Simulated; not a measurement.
# OF2, PBE: a self-consistent calculation at fixed positions

Program: an electronic-structure code (development build), plane waves with its own PAW datasets. The system is an isolated atom, molecule or cluster in a periodic box.

## Input

Lengths are in Å, energies in eV and positions fractional. Keys for the starting density, mixing and convergence are left out.

```yaml
crystal:
  lattice:
    - [8.493655, 0.0, 0.0]
    - [0.0, 9.860722, 0.0]
    - [0.0, 0.0, 8.598163]
  atoms:
    - { symbol: O, position: [0.531586875, 0.48395755, 0.537280287] }
    - { symbol: F, position: [0.468413125, 0.59652652, 0.513634843] }
    - { symbol: F, position: [0.473665443, 0.40347348, 0.462719713] }
kpoints:
  mp_grid: { grid: [1, 1, 1], shift: [0.0, 0.0, 0.0] }
magnetization:
  spin_polarized: false
scf:
  occupations: { method: gaussian, width: 0.0338 }
  lower_state_search: "off"
hamiltonian:
  pseudopotentials: { kind: paw }
  xc: pbe
basis:
  ecutwfc: 420
```

## Result

- Free energy: -2173.1339 eV per cell, -724.3780 eV per atom (its zero depends on the PAW datasets)
- Energy extrapolated to zero smearing: -2173.1339 eV per cell
- Valence electrons: 20
- k-points at the start of the run: 1
- Spin: not polarised

Electrons near each atom are the smooth valence density's integral over a sphere (radii in Å: O 0.95, F 0.96). The spheres may overlap, only waves up to 11 Å⁻¹ are summed, and the values aren't ionic charges.

| Atom | Electrons |
|---|---|
| O 1 | 6.93 |
| F 2 | 7.03 |
| F 3 | 7.38 |

Long-wave Fourier components of the smooth valence density, as its integral over the cell times exp(-iG·r), in electrons:

| h k l | d, Å | Re | Im |
|---|---|---|---|
| 0 1 0 | 9.861 | -16.9 | -0.54 |
| 0 0 1 | 8.598 | -18.8 | 0.36 |
| 1 0 0 | 8.494 | -18.8 | -1.30 |
| 0 1 1 | 6.481 | 14.9 | -0.10 |
| 0 1 -1 | 6.481 | 17.0 | 0.92 |
| 1 1 0 | 6.435 | 16.2 | 1.38 |
| 1 -1 0 | 6.435 | 15.7 | 0.32 |
| 1 0 1 | 6.043 | 17.4 | 0.94 |
| 1 0 -1 | 6.043 | 18.2 | 1.58 |
| 1 1 1 | 5.152 | -13.9 | -0.54 |
| 1 1 -1 | 5.152 | -16.6 | -1.93 |
| 1 -1 1 | 5.152 | -15.4 | -0.18 |
| 1 -1 -1 | 5.152 | -14.2 | -0.66 |
| 0 2 0 | 4.930 | 9.47 | 0.99 |

This state isn't known to be the ground state.
